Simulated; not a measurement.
# In4S4, a composed functional: a self-consistent calculation at fixed positions

Program: an electronic-structure code (development build), plane waves with its own PAW datasets. The cell is a crystal's, with a point defect. It was generated, and needn't be a real material.

## Input

Lengths are in Å, energies in eV and positions fractional. Keys for the starting density, mixing and convergence are left out.

```yaml
crystal:
  lattice:
    - [4.490453, -0.027454, 0.038831]
    - [-0.065774, 10.598253, 0.006976]
    - [0.034443, 0.002583, 3.931282]
  atoms:
    - { symbol: In, position: [0.092464, 0.10939, 0.171042] }
    - { symbol: In, position: [0.855982, 0.86839, 0.847014] }
    - { symbol: S, position: [0.587422, 0.391091, 0.737083] }
    - { symbol: In, position: [0.43379, 0.61358, 0.186824] }
    - { symbol: In, position: [0.519645, 0.856954, 0.246806] }
    - { symbol: S, position: [0.503485, 0.141962, 0.698344] }
    - { symbol: S, position: [0.015112, 0.667603, 0.768241] }
    - { symbol: S, position: [0.982806, 0.356105, 0.273421] }
kpoints:
  mp_grid: { grid: [4, 2, 5], shift: [0.5, 0.5, 0.5] }
magnetization:
  spin_polarized: false
scf:
  occupations: { method: fermi_dirac }
  lower_state_search: "off"
hamiltonian:
  pseudopotentials: { kind: paw }
  xc:
    exchange: { pbe: { weight: 1.0, kappa: 1.1, mu: 0.2601 } }
    correlation: lyp
basis:
  ecutwfc: 420
```

## Result

- Free energy: -26181.4371 eV per cell, -3272.6796 eV per atom (its zero depends on the PAW datasets)
- Energy extrapolated to zero smearing: -26181.3403 eV per cell
- Valence electrons: 76
- k-points at the start of the run: 20
- Spin: not polarised

Electrons near each atom are the smooth valence density's integral over a sphere (radii in Å: In 1.40, S 1.32). The spheres may overlap, only waves up to 11 Å⁻¹ are summed, and the values aren't ionic charges.

| Atom | Electrons |
|---|---|
| In 1 | 11.34 |
| In 2 | 12.02 |
| S 3 | 4.95 |
| In 4 | 11.42 |
| In 5 | 11.90 |
| S 6 | 5.18 |
| S 7 | 5.43 |
| S 8 | 5.02 |

Long-wave Fourier components of the smooth valence density, as its integral over the cell times exp(-iG·r), in electrons:

| h k l | d, Å | Re | Im |
|---|---|---|---|
| 0 1 0 | 10.598 | 9.08 | 11.4 |
| 0 2 0 | 5.299 | -3.18 | 0.45 |
| 1 0 0 | 4.490 | -3.89 | 1.93 |
| 1 -1 0 | 4.152 | 11.7 | 11.3 |
| 1 1 0 | 4.116 | 1.18 | -5.06 |
| 0 0 1 | 3.931 | 11.8 | -10.8 |
| 0 1 1 | 3.687 | 4.88 | 4.65 |
| 0 1 -1 | 3.684 | 2.87 | 5.85 |
| 0 3 0 | 3.533 | -8.92 | 2.71 |
| 1 -2 0 | 3.446 | 17.1 | -0.29 |
| 1 2 0 | 3.405 | -18.0 | -3.11 |
| 0 2 1 | 3.159 | -6.73 | -3.90 |
| 0 2 -1 | 3.155 | 8.47 | -0.06 |
| 1 0 1 | 2.983 | -7.33 | 7.69 |

This state isn't known to be the ground state.
